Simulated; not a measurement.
# Mn2F4, a composed functional: a self-consistent calculation at fixed positions

Program: an electronic-structure code (development build), plane waves with its own PAW datasets. The cell is a known structure type with other elements put in, at an estimated volume. It was generated, and needn't be a real material.

## Input

Lengths are in Å, energies in eV and positions fractional. Keys for the starting density, mixing and convergence are left out.

```yaml
crystal:
  lattice:
    - [4.845974, 0.0, 0.0]
    - [0.0, 4.845974, 0.0]
    - [0.0, 0.0, 3.281115]
  atoms:
    - { symbol: Mn, position: [0.0, 0.0, 0.0], spin: 4.5 }
    - { symbol: Mn, position: [0.5, 0.5, 0.5], spin: 4.5 }
    - { symbol: F, position: [0.30341, 0.30341, 0.0] }
    - { symbol: F, position: [0.19659, 0.80341, 0.5] }
    - { symbol: F, position: [0.69659, 0.69659, 0.0] }
    - { symbol: F, position: [0.80341, 0.19659, 0.5] }
kpoints:
  mp_grid: { grid: [2, 2, 3], shift: [0, 0, 0] }
magnetization:
  spin_polarized: true
scf:
  occupations: { method: fermi_dirac }
  lower_state_search: full
hamiltonian:
  pseudopotentials: { kind: paw }
  xc: { preset: r2scan0, exx: 0.342 }
basis:
  ecutwfc: 500
```

## Result

The hybrid ran on the mesh above. Its free energy and density were then corrected to a 4×4×6 mesh, by adding the change that an r2SCAN run showed between the two meshes.

- Free energy: -11048.9719 eV per cell, -1841.4953 eV per atom (its zero depends on the PAW datasets)
- Valence electrons: 58
- Spin: collinear
- Total spin moment of the cell: about 0.0 μB

Electrons near each atom are the smooth valence density's integral over a sphere (radii in Å: Mn 1.40, F 0.96). The spheres may overlap, only waves up to 11 Å⁻¹ are summed, and the values aren't ionic charges. The spin moments are the program's own, from other spheres that don't overlap.

| Atom | Electrons | Spin moment, μB |
|---|---|---|
| Mn 1 | 14.09 | -4.29 |
| Mn 2 | 14.09 | 4.29 |
| F 3 | 6.81 | 0.02 |
| F 4 | 6.81 | -0.02 |
| F 5 | 6.81 | 0.02 |
| F 6 | 6.81 | -0.02 |

Long-wave Fourier components of the smooth valence density, as its integral over the cell times exp(-iG·r), in electrons:

| h k l | d, Å | Re | Im |
|---|---|---|---|
| 1 1 0 | 3.427 | 24.6 | 0.00 |
| 1 -1 0 | 3.427 | 24.6 | 0.00 |
| 0 1 1 | 2.717 | 12.6 | 0.00 |
| 0 1 -1 | 2.717 | 12.6 | 0.00 |
| 1 0 1 | 2.717 | 12.6 | 0.00 |
| 1 0 -1 | 2.717 | 12.6 | 0.00 |
| 0 2 0 | 2.423 | 3.01 | 0.00 |
| 2 0 0 | 2.423 | 3.01 | 0.00 |
| 1 1 1 | 2.370 | -17.0 | 0.00 |
| 1 1 -1 | 2.370 | -17.0 | 0.00 |
| 1 -1 1 | 2.370 | 17.0 | 0.00 |
| 1 -1 -1 | 2.370 | 17.0 | 0.00 |
| 1 2 0 | 2.167 | 10.3 | 0.00 |
| 1 -2 0 | 2.167 | -10.3 | 0.00 |

This state isn't known to be the ground state.
